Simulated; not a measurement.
# Cr2O6Y2, r2SCAN: a self-consistent calculation at fixed positions

Program: an electronic-structure code (development build), plane waves with its own PAW datasets. The cell is a known structure type with other elements put in, at an estimated volume. It was generated, and needn't be a real material.

## Input

Lengths are in Å, energies in eV and positions fractional. Keys for the starting density, mixing and convergence are left out.

```yaml
crystal:
  lattice:
    - [0.0, 3.98594557, 3.98594557]
    - [3.98594557, 0.0, 3.98594557]
    - [3.98594557, 3.98594557, 0.0]
  atoms:
    - { symbol: Cr, position: [0.0, 0.0, 0.0], spin: 1.27 }
    - { symbol: Cr, position: [0.5, 0.5, 0.5], spin: 1.27 }
    - { symbol: O, position: [0.75, 0.25, 0.25], spin: 1.27 }
    - { symbol: O, position: [0.25, 0.75, 0.75], spin: 1.27 }
    - { symbol: O, position: [0.25, 0.75, 0.25], spin: 1.27 }
    - { symbol: O, position: [0.75, 0.25, 0.75], spin: 1.27 }
    - { symbol: O, position: [0.25, 0.25, 0.75], spin: 1.27 }
    - { symbol: O, position: [0.75, 0.75, 0.25], spin: 1.27 }
    - { symbol: "Y", position: [0.25, 0.25, 0.25], spin: 1.27 }
    - { symbol: "Y", position: [0.75, 0.75, 0.75], spin: 1.27 }
kpoints:
  mp_grid: { grid: [4, 4, 4], shift: [0.0, 0.0, 0.0] }
magnetization:
  spin_polarized: true
scf:
  occupations: { method: gaussian, width: 0.0974 }
hamiltonian:
  pseudopotentials: { kind: paw }
  xc: r2scan
basis:
  ecutwfc: 500
```

## Result

- Free energy: -17908.8622 eV per cell, -1790.8862 eV per atom (its zero depends on the PAW datasets)
- Valence electrons: 86
- Spin: collinear
- Total spin moment of the cell: about 0.0 μB

Electrons near each atom are the smooth valence density's integral over a sphere (radii in Å: Cr 1.40, O 0.95, Y 1.40). The spheres may overlap, only waves up to 11 Å⁻¹ are summed, and the values aren't ionic charges. The spin moments are the program's own, from other spheres that don't overlap.

| Atom | Electrons | Spin moment, μB |
|---|---|---|
| Cr 1 | 14.01 | -2.38 |
| Cr 2 | 14.01 | 2.38 |
| O 3 | 5.70 | 0.00 |
| O 4 | 5.70 | 0.00 |
| O 5 | 5.70 | 0.00 |
| O 6 | 5.70 | 0.00 |
| O 7 | 5.70 | 0.00 |
| O 8 | 5.70 | 0.00 |
| Y 9 | 8.44 | 0.00 |
| Y 10 | 8.44 | 0.00 |

Long-wave Fourier components of the smooth valence density, as the integral over the cell of the density times exp(-iG·r), in electrons:

| h k l | d, Å | Re | Im |
|---|---|---|---|
| 1 1 0 | 3.986 | 18.6 | 0.00 |
| 0 1 1 | 3.986 | 18.6 | 0.00 |
| 1 0 1 | 3.986 | 18.6 | 0.00 |
| 1 -1 0 | 2.818 | 18.6 | 0.00 |
| 0 1 -1 | 2.818 | 18.6 | 0.00 |
| 1 0 -1 | 2.818 | 18.6 | 0.00 |
| 1 2 1 | 2.818 | 18.6 | 0.00 |
| 2 1 1 | 2.818 | 18.6 | 0.00 |
| 1 1 2 | 2.818 | 18.6 | 0.00 |
| 0 2 0 | 2.301 | -13.8 | 0.00 |
| 2 0 0 | 2.301 | -13.8 | 0.00 |
| 0 0 2 | 2.301 | -13.8 | 0.00 |
| 2 2 2 | 2.301 | -13.8 | 0.00 |
| 2 2 0 | 1.993 | 36.8 | 0.00 |

This state isn't known to be the ground state.
